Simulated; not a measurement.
# IrPd3N, a composed functional: a self-consistent calculation at fixed positions

Program: an electronic-structure code (development build), plane waves with its own PAW datasets. The cell is a known structure type with other elements put in, at an estimated volume. It was generated, and needn't be a real material.

## Input

Lengths are in Å, energies in eV and positions fractional. Keys for the starting density, mixing and convergence are left out.

```yaml
crystal:
  lattice:
    - [3.98371, 0.0, 0.0]
    - [0.0, 3.98371, 0.0]
    - [0.0, 0.0, 3.98371]
  atoms:
    - { symbol: Ir, position: [0.0, 0.0, 0.0], spin: 1.0 }
    - { symbol: Pd, position: [0.0, 0.5, 0.5], spin: -1.0 }
    - { symbol: Pd, position: [0.5, 0.0, 0.5], spin: 1.0 }
    - { symbol: Pd, position: [0.5, 0.5, 0.0], spin: -1.0 }
    - { symbol: "N", position: [0.5, 0.5, 0.5] }
kpoints:
  mp_grid: { grid: [5, 5, 5], shift: [0, 0, 0] }
magnetization:
  spin_polarized: true
scf:
  occupations: { method: fermi_dirac, width: 0.1319 }
hamiltonian:
  pseudopotentials: { kind: paw }
  xc: { preset: r2scan0, exx: 0.171 }
basis:
  ecutwfc: 500
```

## Result

- Free energy: -33282.0304 eV per cell, -6656.4061 eV per atom (its zero depends on the PAW datasets)
- Energy extrapolated to zero smearing: -33281.9753 eV per cell
- Valence electrons: 76
- k-points at the start of the run: 18
- Spin: collinear
- Total spin moment of the cell: about -2.1 μB

Electrons near each atom are the smooth valence density's integral over a sphere (radii in Å: Ir 1.40, Pd 1.40, N 1.02). The spheres may overlap, only waves up to 11 Å⁻¹ are summed, and the values aren't ionic charges. The spin moments are the program's own, from other spheres that don't overlap.

| Atom | Electrons | Spin moment, μB |
|---|---|---|
| Ir 1 | 15.80 | -1.53 |
| Pd 2 | 17.81 | -0.17 |
| Pd 3 | 17.81 | -0.17 |
| Pd 4 | 17.81 | -0.17 |
| N 5 | 5.27 | 0.02 |

Long-wave Fourier components of the smooth valence density, as its integral over the cell times exp(-iG·r), in electrons:

| h k l | d, Å | Re | Im |
|---|---|---|---|
| 0 0 1 | 3.984 | -5.43 | 0.00 |
| 0 1 0 | 3.984 | -5.43 | 0.00 |
| 1 0 0 | 3.984 | -5.43 | 0.00 |
| 0 1 1 | 2.817 | 1.37 | 0.00 |
| 0 1 -1 | 2.817 | 1.37 | 0.00 |
| 1 0 1 | 2.817 | 1.37 | 0.00 |
| 1 0 -1 | 2.817 | 1.37 | 0.00 |
| 1 1 0 | 2.817 | 1.37 | 0.00 |
| 1 -1 0 | 2.817 | 1.37 | 0.00 |
| 1 1 1 | 2.300 | 31.6 | 0.00 |
| 1 1 -1 | 2.300 | 31.6 | 0.00 |
| 1 -1 1 | 2.300 | 31.6 | 0.00 |
| 1 -1 -1 | 2.300 | 31.6 | 0.00 |
| 0 0 2 | 1.992 | 29.8 | 0.00 |

This state isn't known to be the ground state.
